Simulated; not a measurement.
# As4Na2Fe2, LDA: a self-consistent calculation at fixed positions

Program: an electronic-structure code (development build), plane waves with its own PAW datasets. The cell is a known structure type with other elements put in, then strained and with its atoms displaced. It was generated, and needn't be a real material.

## Input

Lengths are in Å, energies in eV and positions fractional. Keys for the starting density, mixing and convergence are left out.

```yaml
crystal:
  lattice:
    - [0.09075, 5.864558, -0.046672]
    - [5.574722, 0.09075, -0.035212]
    - [2.867358, 3.023544, -5.87975]
  atoms:
    - { symbol: As, position: [0.385481, 0.394724, 0.752838] }
    - { symbol: As, position: [0.61916, 0.115695, 0.252508] }
    - { symbol: As, position: [0.884491, 0.85389, 0.746284] }
    - { symbol: As, position: [0.129134, 0.628549, 0.253229] }
    - { symbol: Na, position: [0.508419, 0.494204, 0.998925] }
    - { symbol: Na, position: [0.265926, 0.767588, 0.498839] }
    - { symbol: Fe, position: [0.999261, 0.983407, 0.9964], spin: 4, spin_axis: [0.30356, 0.87866, -0.36852] }
    - { symbol: Fe, position: [0.760981, 0.246409, 0.497013], spin: 4, spin_axis: [0.33759, -0.87037, -0.35845] }
kpoints:
  mp_grid: { grid: [4, 4, 3], shift: [0.5, 0.5, 0.0] }
magnetization:
  noncollinear: true
  spin_orbit: false
scf:
  occupations: { method: fermi_dirac, width: 0.0102 }
hamiltonian:
  pseudopotentials: { kind: paw }
  xc: lda
basis:
  ecutwfc: 420
```

## Result

- Free energy: -30861.0243 eV per cell, -3857.6280 eV per atom (its zero depends on the PAW datasets)
- Energy extrapolated to zero smearing: -30861.0230 eV per cell
- Valence electrons: 110
- k-points at the start of the run: 24
- Spin: spinor wavefunctions
- Total spin moment of the cell: about (0.0, 0.1, 0.0) μB

Electrons near each atom are the smooth valence density's integral over a sphere (radii in Å: As 1.40, Na 1.40, Fe 1.40). The spheres may overlap, only waves up to 11 Å⁻¹ are summed, and the values aren't ionic charges. The spin moments are the program's own, under a smooth weight round each atom that overlaps its neighbours', so an atom can show some of a neighbour's spin and they needn't add up to the total.

| Atom | Electrons | Spin moment (x, y, z), μB |
|---|---|---|
| As 1 | 13.89 | 0.00, 0.03, 0.00 |
| As 2 | 13.95 | 0.00, 0.00, 0.00 |
| As 3 | 13.97 | 0.00, 0.01, 0.00 |
| As 4 | 13.94 | 0.00, 0.00, 0.00 |
| Na 5 | 8.77 | 0.00, 0.00, 0.00 |
| Na 6 | 8.84 | 0.00, 0.01, 0.00 |
| Fe 7 | 15.25 | -0.07, 2.41, 0.01 |
| Fe 8 | 15.24 | 0.07, -2.39, -0.01 |

Long-wave Fourier components of the smooth valence density, as its integral over the cell times exp(-iG·r), in electrons:

| h k l | d, Å | Re | Im |
|---|---|---|---|
| 0 0 1 | 5.838 | -0.56 | 0.06 |
| 1 0 1 | 5.272 | 5.15 | -5.25 |
| 1 0 0 | 5.206 | 5.75 | 6.18 |
| 0 1 1 | 5.052 | 2.74 | 4.10 |
| 0 1 0 | 5.006 | 5.62 | -1.95 |
| 1 1 1 | 4.104 | 0.29 | 4.95 |
| 1 -1 0 | 3.976 | -0.26 | -2.10 |
| 1 1 2 | 3.389 | 36.3 | -42.5 |
| 1 1 0 | 3.327 | 38.2 | 41.7 |
| 1 -1 1 | 3.290 | 39.4 | 40.1 |
| 1 -1 -1 | 3.283 | 35.9 | -45.6 |
| 1 0 2 | 3.266 | 5.94 | 5.64 |
| 1 0 -1 | 3.219 | 4.83 | -5.41 |
| 0 1 2 | 3.209 | 7.99 | -6.69 |

This state isn't known to be the ground state.
